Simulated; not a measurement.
# BeF, r2SCAN: a self-consistent calculation at fixed positions

Program: an electronic-structure code (development build), plane waves with its own PAW datasets. The cell is a known structure type with other elements put in, at an estimated volume. It was generated, and needn't be a real material.

## Input

Lengths are in Å, energies in eV and positions fractional. Keys for the starting density, mixing and convergence are left out.

```yaml
crystal:
  lattice:
    - [0.0, 2.069961, 2.069961]
    - [2.069961, 0.0, 2.069961]
    - [2.069961, 2.069961, 0.0]
  atoms:
    - { symbol: Be, position: [0.0, 0.0, 0.0] }
    - { symbol: F, position: [0.25, 0.25, 0.25] }
kpoints:
  mp_grid: { grid: [7, 7, 7], shift: [0.0, 0.0, 0.0] }
magnetization:
  spin_polarized: false
scf:
  occupations: { method: fermi_dirac }
  lower_state_search: "off"
hamiltonian:
  pseudopotentials: { kind: paw }
  xc: r2scan
basis:
  ecutwfc: 500
```

## Result

- Free energy: -901.9240 eV per cell, -450.9620 eV per atom (its zero depends on the PAW datasets)
- Energy extrapolated to zero smearing: -901.9139 eV per cell
- Valence electrons: 9
- k-points at the start of the run: 20
- Spin: not polarised

Electrons near each atom are the smooth valence density's integral over a sphere (radii in Å: Be 1.31, F 0.96). The spheres may overlap, only waves up to 11 Å⁻¹ are summed, and the values aren't ionic charges.

| Atom | Electrons |
|---|---|
| Be 1 | 2.62 |
| F 2 | 6.81 |

Long-wave Fourier components of the smooth valence density, as its integral over the cell times exp(-iG·r), in electrons:

| h k l | d, Å | Re | Im |
|---|---|---|---|
| 0 0 1 | 2.390 | 0.16 | -4.61 |
| 0 1 0 | 2.390 | 0.16 | -4.61 |
| 1 0 0 | 2.390 | 0.16 | -4.61 |
| 1 1 1 | 2.390 | 0.16 | 4.61 |
| 0 1 1 | 2.070 | -4.12 | 0.00 |
| 1 0 1 | 2.070 | -4.12 | 0.00 |
| 1 1 0 | 2.070 | -4.12 | 0.00 |
| 0 1 -1 | 1.464 | 2.52 | 0.00 |
| 1 0 -1 | 1.464 | 2.52 | 0.00 |
| 1 1 2 | 1.464 | 2.52 | 0.00 |
| 1 2 1 | 1.464 | 2.52 | 0.00 |
| 1 -1 0 | 1.464 | 2.52 | 0.00 |
| 2 1 1 | 1.464 | 2.52 | 0.00 |
| 0 1 2 | 1.248 | -0.06 | 1.83 |

This state isn't known to be the ground state.
